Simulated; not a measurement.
# Tl2Au6Ga4, r2SCAN: a self-consistent calculation at fixed positions

Program: an electronic-structure code (development build), plane waves with its own PAW datasets. The cell is a known structure type with other elements put in, then strained and with its atoms displaced. It was generated, and needn't be a real material.

## Input

Lengths are in Å, energies in eV and positions fractional. Keys for the starting density, mixing and convergence are left out.

```yaml
crystal:
  lattice:
    - [4.983647, 0.015914, -0.005166]
    - [0.018956, 5.917222, 0.109233]
    - [-0.008256, 0.146551, 7.853244]
  atoms:
    - { symbol: Tl, position: [0.248709, 0.508632, 0.57566] }
    - { symbol: Tl, position: [0.747804, 0.522199, 0.421046] }
    - { symbol: Au, position: [0.23857, 0.195298, 0.7773] }
    - { symbol: Au, position: [0.25046, 0.779278, 0.788582] }
    - { symbol: Au, position: [0.755333, 0.795792, 0.226025] }
    - { symbol: Au, position: [0.742323, 0.216797, 0.215482] }
    - { symbol: Au, position: [0.984245, 0.000624, 0.989756] }
    - { symbol: Au, position: [0.52242, 0.014135, 0.988144] }
    - { symbol: Ga, position: [0.264217, 0.00073, 0.378698] }
    - { symbol: Ga, position: [0.732159, 0.001247, 0.627778] }
    - { symbol: Ga, position: [0.251563, 0.504078, 0.128481] }
    - { symbol: Ga, position: [0.742193, 0.489602, 0.867876] }
kpoints:
  mp_grid: { grid: [4, 3, 3], shift: [0.0, 0.5, 0.0] }
magnetization:
  spin_polarized: false
scf:
  occupations: { method: gaussian, width: 0.0199 }
  lower_state_search: "off"
hamiltonian:
  pseudopotentials: { kind: paw }
  xc: r2scan
basis:
  ecutwfc: 500
```

## Result

- Free energy: -117047.2096 eV per cell, -9753.9341 eV per atom (its zero depends on the PAW datasets)
- Energy extrapolated to zero smearing: -117047.2091 eV per cell
- Valence electrons: 192
- k-points at the start of the run: 19
- Spin: not polarised

Electrons near each atom are the smooth valence density's integral over a sphere (radii in Å: Tl 1.40, Au 1.40, Ga 1.40). The spheres may overlap, only waves up to 11 Å⁻¹ are summed, and the values aren't ionic charges.

| Atom | Electrons |
|---|---|
| Tl 1 | 11.78 |
| Tl 2 | 11.94 |
| Au 3 | 18.52 |
| Au 4 | 18.40 |
| Au 5 | 18.58 |
| Au 6 | 18.32 |
| Au 7 | 18.66 |
| Au 8 | 18.63 |
| Ga 9 | 11.69 |
| Ga 10 | 11.72 |
| Ga 11 | 11.69 |
| Ga 12 | 11.70 |

Long-wave Fourier components of the smooth valence density, as its integral over the cell times exp(-iG·r), in electrons:

| h k l | d, Å | Re | Im |
|---|---|---|---|
| 0 0 1 | 7.849 | 27.4 | 2.60 |
| 0 1 0 | 5.914 | 28.5 | 0.31 |
| 1 0 0 | 4.984 | -2.01 | 3.74 |
| 0 1 1 | 4.810 | 21.4 | -0.30 |
| 0 1 -1 | 4.641 | 19.5 | -5.95 |
| 1 0 -1 | 4.212 | -34.5 | 2.41 |
| 1 0 1 | 4.203 | 37.0 | 3.71 |
| 0 0 2 | 3.925 | -15.6 | 5.30 |
| 1 1 0 | 3.823 | 0.32 | 4.34 |
| 1 -1 0 | 3.799 | -2.21 | 1.68 |
| 1 1 1 | 3.468 | 12.9 | 6.04 |
| 1 -1 -1 | 3.454 | -5.39 | 3.31 |
| 1 1 -1 | 3.407 | -2.64 | 2.79 |
| 1 -1 1 | 3.386 | 2.81 | 0.91 |

This state isn't known to be the ground state.
